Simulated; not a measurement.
# Se2Mn2, PBE: a self-consistent calculation at fixed positions

Program: an electronic-structure code (development build), plane waves with its own PAW datasets. The cell is a known structure type with other elements put in, at an estimated volume. It was generated, and needn't be a real material.

## Input

Lengths are in Å, energies in eV and positions fractional. Keys for the starting density, mixing and convergence are left out.

```yaml
crystal:
  lattice:
    - [1.749791, 3.030727, 0.0]
    - [-1.749791, 3.030727, 0.0]
    - [0.0, 0.0, 5.868531]
  atoms:
    - { symbol: Se, position: [0.0, 0.0, 0.0] }
    - { symbol: Se, position: [0.0, 0.0, 0.5] }
    - { symbol: Mn, position: [0.3333, 0.3334, 0.25], spin: 2.54, spin_axis: [0.0, 0.0, 1.0] }
    - { symbol: Mn, position: [0.6666, 0.6667, 0.75], spin: 2.54, spin_axis: [0.62913, 0.0, -0.7773] }
kpoints:
  mp_grid: { grid: [6, 6, 3], shift: [0.0, 0.0, 0.0] }
magnetization:
  noncollinear: true
  spin_orbit: false
scf:
  occupations: { method: fermi_dirac, width: 0.0568 }
hamiltonian:
  pseudopotentials: { kind: paw }
  xc: pbe
basis:
  ecutwfc: 420
```

## Result

The moments were held by a constraint that the input above leaves out: spin_locking {"lock_directions": true}.

- Free energy: -18735.4346 eV per cell, -4683.8587 eV per atom (its zero depends on the PAW datasets)
- Energy extrapolated to zero smearing: -18735.4191 eV per cell
- Valence electrons: 62
- k-points at the start of the run: 26
- Spin: spinor wavefunctions
- Total spin moment of the cell: about (2.4, 0.0, 0.8) μB

Electrons near each atom are the smooth valence density's integral over a sphere (radii in Å: Se 1.40, Mn 1.40). The spheres may overlap, only waves up to 11 Å⁻¹ are summed, and the values aren't ionic charges. The spin moments are the program's own, under a smooth weight round each atom that overlaps its neighbours', so an atom can show some of a neighbour's spin and they needn't add up to the total.

| Atom | Electrons | Spin moment (x, y, z), μB |
|---|---|---|
| Se 1 | 15.40 | 0.04, 0.00, 0.01 |
| Se 2 | 15.40 | 0.04, 0.00, 0.01 |
| Mn 3 | 14.54 | 0.02, 0.00, 3.27 |
| Mn 4 | 14.54 | 2.07, 0.00, -2.53 |

Long-wave Fourier components of the smooth valence density, as its integral over the cell times exp(-iG·r), in electrons:

| h k l | d, Å | Re | Im |
|---|---|---|---|
| 1 1 0 | 3.031 | 11.5 | 0.00 |
| 0 1 0 | 3.031 | 11.5 | 0.00 |
| 1 0 0 | 3.031 | 11.5 | 0.00 |
| 0 0 2 | 2.934 | 0.99 | 0.00 |
| 1 1 1 | 2.693 | 16.8 | 0.00 |
| 1 1 -1 | 2.693 | -16.8 | 0.00 |
| 0 1 1 | 2.693 | -16.8 | 0.01 |
| 0 1 -1 | 2.693 | 16.8 | -0.01 |
| 1 0 1 | 2.693 | -16.8 | -0.01 |
| 1 0 -1 | 2.693 | 16.8 | 0.01 |
| 1 1 2 | 2.108 | 24.4 | 0.00 |
| 1 1 -2 | 2.108 | 24.4 | 0.00 |
| 0 1 2 | 2.108 | 24.4 | 0.00 |
| 0 1 -2 | 2.108 | 24.4 | 0.00 |
